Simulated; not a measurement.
# B2V3Zr, PBEsol with spin-orbit coupling: a self-consistent calculation at fixed positions

Program: an electronic-structure code (development build), plane waves with its own PAW datasets. The cell is a known structure type with other elements put in, at an estimated volume. It was generated, and needn't be a real material.

## Input

Lengths are in Å, energies in eV and positions fractional. Keys for the starting density, mixing and convergence are left out.

```yaml
crystal:
  lattice:
    - [2.465568, 4.270486, 0.0]
    - [-2.465568, 4.270486, 0.0]
    - [0.0, 0.0, 3.093167]
  atoms:
    - { symbol: B, position: [0.3333, 0.3334, 0.0] }
    - { symbol: B, position: [0.6666, 0.6667, 0.0] }
    - { symbol: V, position: [0.5, 0.5, 0.5], spin: 2, spin_axis: [0.0, 0.0, 1.0] }
    - { symbol: V, position: [0.5, 0.0, 0.5], spin: 2, spin_axis: [0.0, 0.0, 1.0] }
    - { symbol: V, position: [0.0, 0.5, 0.5], spin: 2, spin_axis: [0.0, 0.0, 1.0] }
    - { symbol: Zr, position: [0.0, 0.0, 0.0] }
kpoints:
  mp_grid: { grid: [4, 4, 6], shift: [0.0, 0.0, 0.0] }
magnetization:
  noncollinear: true
  spin_orbit: true
scf:
  occupations: { method: gaussian, width: 0.2367 }
hamiltonian:
  pseudopotentials: { kind: paw_fr }
  xc: pbesol
basis:
  ecutwfc: 420
```

## Result

- Free energy: -13092.1265 eV per cell, -2182.0211 eV per atom (its zero depends on the PAW datasets)
- Energy extrapolated to zero smearing: -13092.0487 eV per cell
- Valence electrons: 57
- k-points at the start of the run: 40
- Spin: spinor wavefunctions, with every site's spin moment under 0.01 μB

Electrons near each atom are the smooth valence density's integral over a sphere (radii in Å: B 1.15, V 1.40, Zr 1.40). The spheres may overlap, only waves up to 11 Å⁻¹ are summed, and the values aren't ionic charges.

| Atom | Electrons |
|---|---|
| B 1 | 3.35 |
| B 2 | 3.35 |
| V 3 | 13.23 |
| V 4 | 13.23 |
| V 5 | 13.23 |
| Zr 6 | 10.28 |

Long-wave Fourier components of the smooth valence density, as its integral over the cell times exp(-iG·r), in electrons:

| h k l | d, Å | Re | Im |
|---|---|---|---|
| 0 1 0 | 4.271 | -4.12 | 0.00 |
| 1 0 0 | 4.271 | -4.12 | 0.00 |
| 1 1 0 | 4.271 | -4.12 | 0.00 |
| 0 0 1 | 3.093 | -16.8 | 0.00 |
| 0 1 1 | 2.505 | 10.8 | 0.00 |
| 0 1 -1 | 2.505 | 10.8 | 0.00 |
| 1 0 1 | 2.505 | 10.8 | 0.00 |
| 1 0 -1 | 2.505 | 10.8 | 0.00 |
| 1 1 1 | 2.505 | 10.8 | 0.00 |
| 1 1 -1 | 2.505 | 10.8 | 0.00 |
| 1 -1 0 | 2.466 | -0.39 | 0.00 |
| 1 2 0 | 2.466 | -0.39 | 0.00 |
| 2 1 0 | 2.466 | -0.39 | 0.00 |
| 0 2 0 | 2.135 | 21.0 | 0.00 |

This state isn't known to be the ground state.
